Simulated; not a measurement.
# Pb2Ni4O8, PBE +U: a self-consistent calculation at fixed positions

Program: an electronic-structure code (development build), plane waves with its own PAW datasets. The cell is a known structure type with other elements put in, at an estimated volume. It was generated, and needn't be a real material.

## Input

Lengths are in Å, energies in eV and positions fractional. Keys for the starting density, mixing and convergence are left out.

```yaml
crystal:
  lattice:
    - [-8.22349474, 0.0, 0.0]
    - [0.0, 0.0, 4.92943009]
    - [0.0, 4.48898992, 2.46471454]
  atoms:
    - { symbol: Pb, position: [0.75, 0.9704, 0.0598], spin: 0.0 }
    - { symbol: Pb, position: [0.25, 0.0302, 0.9402], spin: 0.0 }
    - { symbol: Ni, position: [0.9459, 0.361, 0.3434], spin: 2.0 }
    - { symbol: Ni, position: [0.0541, 0.7044, 0.6566], spin: 2.0 }
    - { symbol: Ni, position: [0.5541, 0.361, 0.3434], spin: 2.0 }
    - { symbol: Ni, position: [0.4459, 0.7044, 0.6566], spin: 2.0 }
    - { symbol: O, position: [0.9436, 0.9969, 0.3816], spin: 0.0 }
    - { symbol: O, position: [0.0564, 0.3785, 0.6184], spin: 0.0 }
    - { symbol: O, position: [0.5564, 0.9969, 0.3816], spin: 0.0 }
    - { symbol: O, position: [0.4436, 0.3785, 0.6184], spin: 0.0 }
    - { symbol: O, position: [0.0, 0.6412, 0.0], spin: 0.0 }
    - { symbol: O, position: [0.5, 0.6412, 0.0], spin: 0.0 }
    - { symbol: O, position: [0.75, 0.4678, 0.3698], spin: 0.0 }
    - { symbol: O, position: [0.25, 0.8376, 0.6302], spin: 0.0 }
kpoints:
  mp_grid: { grid: [3, 4, 4], shift: [0.0, 0.0, 0.0] }
magnetization:
  spin_polarized: true
scf:
  occupations: { method: fermi_dirac }
hamiltonian:
  pseudopotentials: { kind: paw }
  xc: pbe
  hubbard:
    projectors: all-electron-ortho-atomic
    sites: [{ species: Ni, l: d, u_eff: 5.22 }]
basis:
  ecutwfc: 420
```

## Result

- Free energy: -51688.7407 eV per cell, -3692.0529 eV per atom (its zero depends on the PAW datasets)
- Energy extrapolated to zero smearing: -51688.7402 eV per cell
- Valence electrons: 148
- k-points at the start of the run: 26 (the crystal's symmetry wasn't imposed)
- Spin: collinear
- Total spin moment of the cell: about 0.0 μB

Electrons near each atom are the smooth valence density's integral over a sphere (radii in Å: Pb 1.40, Ni 1.38, O 0.95). The spheres may overlap, only waves up to 11 Å⁻¹ are summed, and the values aren't ionic charges. The spin moments are the program's own, from other spheres that don't overlap.

| Atom | Electrons | Spin moment, μB |
|---|---|---|
| Pb 1 | 11.96 | 0.00 |
| Pb 2 | 11.96 | 0.00 |
| Ni 3 | 19.92 | -1.60 |
| Ni 4 | 19.92 | 1.60 |
| Ni 5 | 19.92 | 1.60 |
| Ni 6 | 19.92 | -1.60 |
| O 7 | 5.85 | 0.00 |
| O 8 | 5.85 | 0.00 |
| O 9 | 5.85 | 0.00 |
| O 10 | 5.85 | 0.00 |
| O 11 | 5.83 | 0.00 |
| O 12 | 5.83 | 0.00 |
| O 13 | 5.86 | 0.00 |
| O 14 | 5.86 | 0.00 |

Long-wave Fourier components of the smooth valence density, as its integral over the cell times exp(-iG·r), in electrons:

| h k l | d, Å | Re | Im |
|---|---|---|---|
| 0 0 1 | 4.489 | -27.7 | 0.00 |
| 0 1 0 | 4.321 | -14.9 | 10.3 |
| 0 1 1 | 4.321 | -14.9 | 10.3 |
| 2 0 0 | 4.112 | 43.3 | 0.00 |
| 1 0 1 | 3.940 | 35.5 | 0.00 |
| 1 0 -1 | 3.940 | -35.5 | 0.00 |
| 1 1 0 | 3.825 | 16.4 | -5.08 |
| 1 -1 0 | 3.825 | -16.4 | -5.08 |
| 1 1 1 | 3.825 | -16.4 | 5.08 |
| 1 -1 -1 | 3.825 | 16.4 | 5.08 |
| 2 0 1 | 3.032 | -32.0 | 0.00 |
| 2 0 -1 | 3.032 | -32.0 | 0.00 |
| 2 1 0 | 2.979 | -35.5 | 3.46 |
| 2 -1 0 | 2.979 | -35.5 | -3.46 |

This state isn't known to be the ground state.
